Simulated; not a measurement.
# OLu, r2SCAN: a self-consistent calculation at fixed positions

Program: an electronic-structure code (development build), plane waves with its own PAW datasets. The system is an isolated atom, molecule or cluster in a periodic box.

## Input

Lengths are in Å, energies in eV and positions fractional. Keys for the starting density, mixing and convergence are left out.

```yaml
crystal:
  lattice:
    - [11.347485, 0.0, 0.0]
    - [0.0, 11.4517, 0.0]
    - [0.0, 0.0, 12.066175]
  atoms:
    - { symbol: O, position: [0.857321, 0.186285, 0.5514] }
    - { symbol: Lu, position: [0.947013, 0.018012, 0.53249] }
kpoints:
  mp_grid: { grid: [1, 1, 1], shift: [0.0, 0.0, 0.0] }
magnetization:
  spin_polarized: false
scf:
  occupations: { method: fermi_dirac }
  lower_state_search: "off"
hamiltonian:
  pseudopotentials: { kind: paw }
  xc: r2scan
basis:
  ecutwfc: 500
```

## Result

- Free energy: -15307.7734 eV per cell, -7653.8867 eV per atom (its zero depends on the PAW datasets)
- Energy extrapolated to zero smearing: -15307.7005 eV per cell
- Valence electrons: 31
- k-points at the start of the run: 1
- Spin: not polarised

Electrons near each atom are the smooth valence density's integral over a sphere (radii in Å: O 0.95, Lu 1.40). The spheres may overlap, only waves up to 11 Å⁻¹ are summed, and the values aren't ionic charges.

| Atom | Electrons |
|---|---|
| O 1 | 5.41 |
| Lu 2 | 22.68 |

Long-wave Fourier components of the smooth valence density, as its integral over the cell times exp(-iG·r), in electrons:

| h k l | d, Å | Re | Im |
|---|---|---|---|
| 0 0 1 | 12.066 | -29.3 | 6.85 |
| 0 1 0 | 11.452 | 25.9 | -8.63 |
| 1 0 0 | 11.348 | 26.3 | 12.7 |
| 0 1 1 | 8.306 | -22.2 | 13.4 |
| 0 1 -1 | 8.306 | -27.0 | 2.65 |
| 1 0 1 | 8.266 | -28.1 | -6.36 |
| 1 0 -1 | 8.266 | -21.9 | -17.6 |
| 1 1 0 | 8.060 | 28.4 | 3.29 |
| 1 -1 0 | 8.060 | 17.5 | 15.4 |
| 1 1 1 | 6.702 | -27.4 | 3.09 |
| 1 1 -1 | 6.702 | -26.5 | -9.48 |
| 1 -1 1 | 6.702 | -20.5 | -11.4 |
| 1 -1 -1 | 6.702 | -13.2 | -17.6 |
| 0 0 2 | 6.033 | 24.9 | -12.3 |

This state isn't known to be the ground state.
